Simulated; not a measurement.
# O2AgFe, a composed functional: a self-consistent calculation at fixed positions

Program: an electronic-structure code (development build), plane waves with its own PAW datasets. The cell is a known structure type with other elements put in, at an estimated volume. It was generated, and needn't be a real material.

## Input

Lengths are in Å, energies in eV and positions fractional. Keys for the starting density, mixing and convergence are left out.

```yaml
crystal:
  lattice:
    - [0.0, 2.82367672, 0.0]
    - [3.0538896, -1.41183836, 0.0]
    - [1.82313528, 0.0, -5.61536534]
  atoms:
    - { symbol: O, position: [0.1457, 0.2914, 0.301] }
    - { symbol: O, position: [0.8543, 0.7086, 0.699] }
    - { symbol: Ag, position: [0.0, 0.0, 0.0] }
    - { symbol: Fe, position: [0.5, 0.0, 0.5], spin: 4.0 }
kpoints:
  mp_grid: { grid: [4, 4, 2], shift: [0, 0, 0] }
magnetization:
  spin_polarized: true
scf:
  occupations: { method: methfessel_paxton, width: 0.036 }
hamiltonian:
  pseudopotentials: { kind: paw }
  xc: { exchange: pbe, correlation: pbe, exx: { coeff: 0.139 } }
basis:
  ecutwfc: 420
```

## Result

The hybrid ran on the mesh above. Its free energy and density were then corrected to a 7×6×3 mesh, by adding the change that a PBE run showed between the two meshes.

- Free energy: -13204.3191 eV per cell, -3301.0798 eV per atom (its zero depends on the PAW datasets)
- Valence electrons: 47
- k-points at the start of the run: 14
- Spin: collinear
- Total spin moment of the cell: about 3.0 μB

Electrons near each atom are the smooth valence density's integral over a sphere (radii in Å: O 0.95, Ag 1.40, Fe 1.40). The spheres may overlap, only waves up to 11 Å⁻¹ are summed, and the values aren't ionic charges. The spin moments are the program's own, from other spheres that don't overlap.

| Atom | Electrons | Spin moment, μB |
|---|---|---|
| O 1 | 5.69 | 0.05 |
| O 2 | 5.69 | 0.05 |
| Ag 3 | 18.00 | 0.01 |
| Fe 4 | 16.40 | 2.54 |

Long-wave Fourier components of the smooth valence density, as the integral over the cell of the density times exp(-iG·r), in electrons:

| h k l | d, Å | Re | Im |
|---|---|---|---|
| 0 0 1 | 5.615 | -0.98 | 0.00 |
| 0 1 1 | 2.983 | -5.92 | 0.00 |
| 0 1 0 | 2.905 | 21.1 | 0.00 |
| 0 0 2 | 2.808 | 16.1 | 0.00 |
| 1 0 0 | 2.540 | 5.66 | 0.00 |
| 1 -1 0 | 2.540 | 5.66 | 0.00 |
| 1 0 1 | 2.441 | 13.4 | 0.00 |
| 1 -1 -1 | 2.441 | 13.4 | 0.00 |
| 0 1 2 | 2.428 | 26.4 | 0.00 |
| 0 1 -1 | 2.306 | 7.74 | 0.00 |
| 1 0 -1 | 2.205 | 22.6 | 0.00 |
| 1 -1 1 | 2.205 | 22.6 | 0.00 |
| 0 0 3 | 1.872 | 4.29 | 0.00 |
| 0 1 3 | 1.856 | 1.75 | 0.00 |

This state isn't known to be the ground state. The atoms' spin moments are those before the correction to the finer mesh. A hybrid can settle in a wrong state on a partly filled d or f shell, so these values are doubtful.
